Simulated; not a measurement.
# HfLi2F6, r2SCAN: a self-consistent calculation at fixed positions

Program: an electronic-structure code (development build), plane waves with its own PAW datasets. The cell is strained, with displaced atoms. It was generated, and needn't be a real material.

## Input

Lengths are in Å, energies in eV and positions fractional. Keys for the starting density, mixing and convergence are left out.

```yaml
crystal:
  lattice:
    - [2.479709, 4.384313, 0.034354]
    - [-2.502241, 4.397321, 0.004927]
    - [0.027476, 0.021175, 4.643752]
  atoms:
    - { symbol: Hf, position: [0.011304, 0.984343, 0.004623] }
    - { symbol: Li, position: [0.329642, 0.335601, 0.500126] }
    - { symbol: Li, position: [0.685442, 0.663937, 0.497326] }
    - { symbol: F, position: [0.99648, 0.32487, 0.244185] }
    - { symbol: F, position: [0.678267, 0.997392, 0.253886] }
    - { symbol: F, position: [0.339084, 0.66346, 0.250232] }
    - { symbol: F, position: [0.677965, 0.332822, 0.745844] }
    - { symbol: F, position: [0.317635, 0.005478, 0.751073] }
    - { symbol: F, position: [0.994972, 0.664202, 0.739972] }
kpoints:
  mp_grid: { grid: [4, 4, 4], shift: [0.5, 0.5, 0.5] }
magnetization:
  spin_polarized: false
scf:
  occupations: { method: fermi_dirac }
  lower_state_search: "off"
hamiltonian:
  pseudopotentials: { kind: paw }
  xc: r2scan
basis:
  ecutwfc: 500
```

## Result

- Free energy: -21017.7172 eV per cell, -2335.3019 eV per atom (its zero depends on the PAW datasets)
- Energy extrapolated to zero smearing: -21017.7172 eV per cell
- Valence electrons: 74
- k-points at the start of the run: 32
- Spin: not polarised

Electrons near each atom are the smooth valence density's integral over a sphere (radii in Å: Hf 1.40, Li 1.40, F 0.96). The spheres may overlap, only waves up to 11 Å⁻¹ are summed, and the values aren't ionic charges.

| Atom | Electrons |
|---|---|
| Hf 1 | 24.33 |
| Li 2 | 3.27 |
| Li 3 | 3.41 |
| F 4 | 6.78 |
| F 5 | 6.79 |
| F 6 | 6.79 |
| F 7 | 6.76 |
| F 8 | 6.79 |
| F 9 | 6.78 |

Long-wave Fourier components of the smooth valence density, as its integral over the cell times exp(-iG·r), in electrons:

| h k l | d, Å | Re | Im |
|---|---|---|---|
| 0 0 1 | 4.643 | 16.2 | -0.62 |
| 1 1 0 | 4.391 | 19.1 | -0.27 |
| 0 1 0 | 4.343 | 18.4 | 1.59 |
| 1 0 0 | 4.323 | 19.8 | -0.73 |
| 1 1 1 | 3.205 | 20.5 | -1.33 |
| 1 0 1 | 3.188 | 19.7 | -1.50 |
| 0 1 -1 | 3.181 | 19.5 | 2.12 |
| 1 1 -1 | 3.176 | 19.3 | 0.82 |
| 0 1 1 | 3.163 | 19.9 | 0.63 |
| 1 0 -1 | 3.141 | 19.0 | -1.79 |
| 1 2 0 | 2.530 | 3.48 | 1.45 |
| 2 1 0 | 2.518 | 3.07 | -1.09 |
| 1 -1 0 | 2.491 | 4.69 | -2.46 |
| 0 0 2 | 2.322 | -10.3 | -1.65 |

This state isn't known to be the ground state.
